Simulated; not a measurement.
# Ru8Hf, r2SCAN: a self-consistent calculation at fixed positions

Program: an electronic-structure code (development build), plane waves with its own PAW datasets. The system is an isolated atom, molecule or cluster in a periodic box.

## Input

Lengths are in Å, energies in eV and positions fractional. Keys for the starting density, mixing and convergence are left out.

```yaml
crystal:
  lattice:
    - [11.619504, 0.0, 0.0]
    - [0.0, 11.497414, 0.0]
    - [0.0, 0.0, 11.451962]
  atoms:
    - { symbol: Ru, position: [0.358066076, 0.371139847, 0.346740748] }
    - { symbol: Ru, position: [0.636739933, 0.35116647, 0.361837271] }
    - { symbol: Ru, position: [0.341741083, 0.369100546, 0.62972815] }
    - { symbol: Ru, position: [0.620302912, 0.34537002, 0.653259252] }
    - { symbol: Ru, position: [0.378976964, 0.65462998, 0.347499438] }
    - { symbol: Ru, position: [0.658258917, 0.630999929, 0.367993404] }
    - { symbol: Ru, position: [0.362065603, 0.651456568, 0.631200438] }
    - { symbol: Ru, position: [0.644135241, 0.633613755, 0.652423945] }
    - { symbol: Hf, position: [0.502919583, 0.504289938, 0.499535888] }
kpoints:
  mp_grid: { grid: [1, 1, 1], shift: [0.0, 0.0, 0.0] }
magnetization:
  spin_polarized: false
scf:
  occupations: { method: fermi_dirac }
  lower_state_search: "off"
hamiltonian:
  pseudopotentials: { kind: paw }
  xc: r2scan
basis:
  ecutwfc: 500
```

## Result

- Free energy: -62817.1353 eV per cell, -6979.6817 eV per atom (its zero depends on the PAW datasets)
- Energy extrapolated to zero smearing: -62816.7101 eV per cell
- Valence electrons: 154
- k-points at the start of the run: 1
- Spin: not polarised

Electrons near each atom are the smooth valence density's integral over a sphere (radii in Å: Ru 1.40, Hf 1.40). The spheres may overlap, only waves up to 11 Å⁻¹ are summed, and the values aren't ionic charges.

| Atom | Electrons |
|---|---|
| Ru 1 | 14.58 |
| Ru 2 | 14.60 |
| Ru 3 | 14.59 |
| Ru 4 | 14.58 |
| Ru 5 | 14.59 |
| Ru 6 | 14.62 |
| Ru 7 | 14.60 |
| Ru 8 | 14.60 |
| Hf 9 | 23.83 |

Long-wave Fourier components of the smooth valence density, as its integral over the cell times exp(-iG·r), in electrons:

| h k l | d, Å | Re | Im |
|---|---|---|---|
| 1 0 0 | 11.620 | -104 | 0.47 |
| 0 1 0 | 11.497 | -103 | 1.14 |
| 0 0 1 | 11.452 | -102 | -0.67 |
| 1 1 0 | 8.173 | 71.4 | -1.08 |
| 1 -1 0 | 8.173 | 71.8 | 0.36 |
| 1 0 1 | 8.156 | 70.7 | 0.62 |
| 1 0 -1 | 8.156 | 72.0 | -0.54 |
| 0 1 1 | 8.114 | 71.1 | -0.47 |
| 0 1 -1 | 8.114 | 70.8 | -2.14 |
| 1 1 1 | 6.652 | -51.8 | 0.11 |
| 1 1 -1 | 6.652 | -51.0 | 1.95 |
| 1 -1 1 | 6.652 | -51.8 | -1.16 |
| 1 -1 -1 | 6.652 | -52.7 | -0.47 |
| 2 0 0 | 5.810 | 3.52 | -0.79 |

This state isn't known to be the ground state.
